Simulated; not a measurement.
# LiBrF6, a composed functional: a self-consistent calculation at fixed positions

Program: an electronic-structure code (development build), plane waves with its own PAW datasets. The cell is a known structure type with other elements put in, at an estimated volume. It was generated, and needn't be a real material.

## Input

Lengths are in Å, energies in eV and positions fractional. Keys for the starting density, mixing and convergence are left out.

```yaml
crystal:
  lattice:
    - [2.68598, 4.65225, 0.0]
    - [-2.68598, 4.65225, 0.0]
    - [0.0, -3.1015, 4.836303]
  atoms:
    - { symbol: Li, position: [0.5, 0.5, 0.5] }
    - { symbol: Br, position: [0.0, 0.0, 0.0] }
    - { symbol: F, position: [0.2352, 0.8902, 0.7615] }
    - { symbol: F, position: [0.6361, 0.2352, 0.7615] }
    - { symbol: F, position: [0.8902, 0.6361, 0.7615] }
    - { symbol: F, position: [0.7648, 0.1098, 0.2385] }
    - { symbol: F, position: [0.3639, 0.7648, 0.2385] }
    - { symbol: F, position: [0.1098, 0.3639, 0.2385] }
kpoints:
  mp_grid: { grid: [4, 4, 4], shift: [0.0, 0.0, 0.0] }
magnetization:
  spin_polarized: false
scf:
  occupations: { method: fermi_dirac }
  lower_state_search: "off"
hamiltonian:
  pseudopotentials: { kind: paw }
  xc: { exchange: pbe, correlation: pbe }
basis:
  ecutwfc: 420
```

## Result

- Free energy: -7832.6590 eV per cell, -979.0824 eV per atom (its zero depends on the PAW datasets)
- Energy extrapolated to zero smearing: -7832.6590 eV per cell
- Valence electrons: 52
- k-points at the start of the run: 14
- Spin: not polarised

Electrons near each atom are the smooth valence density's integral over a sphere (radii in Å: Li 1.40, Br 1.40, F 0.96). The spheres may overlap, only waves up to 11 Å⁻¹ are summed, and the values aren't ionic charges.

| Atom | Electrons |
|---|---|
| Li 1 | 2.66 |
| Br 2 | 6.26 |
| F 3 | 6.60 |
| F 4 | 6.60 |
| F 5 | 6.60 |
| F 6 | 6.60 |
| F 7 | 6.60 |
| F 8 | 6.60 |

Long-wave Fourier components of the smooth valence density, as its integral over the cell times exp(-iG·r), in electrons:

| h k l | d, Å | Re | Im |
|---|---|---|---|
| 0 0 1 | 4.836 | 4.90 | 0.00 |
| 0 1 0 | 4.430 | 4.47 | 0.00 |
| 1 0 0 | 4.430 | 4.47 | 0.00 |
| 1 1 -1 | 4.430 | 4.47 | 0.00 |
| 1 1 0 | 3.916 | 10.4 | 0.00 |
| 0 1 -1 | 3.916 | 10.4 | 0.00 |
| 1 0 -1 | 3.916 | 10.4 | 0.00 |
| 0 1 1 | 2.861 | -0.17 | 0.00 |
| 1 0 1 | 2.861 | -0.17 | 0.00 |
| 1 1 -2 | 2.861 | -0.17 | 0.00 |
| 1 2 -1 | 2.686 | -10.6 | 0.00 |
| 1 -1 0 | 2.686 | -10.6 | 0.00 |
| 2 1 -1 | 2.686 | -10.6 | 0.00 |
| 0 1 -2 | 2.462 | -1.59 | 0.00 |

This state isn't known to be the ground state.
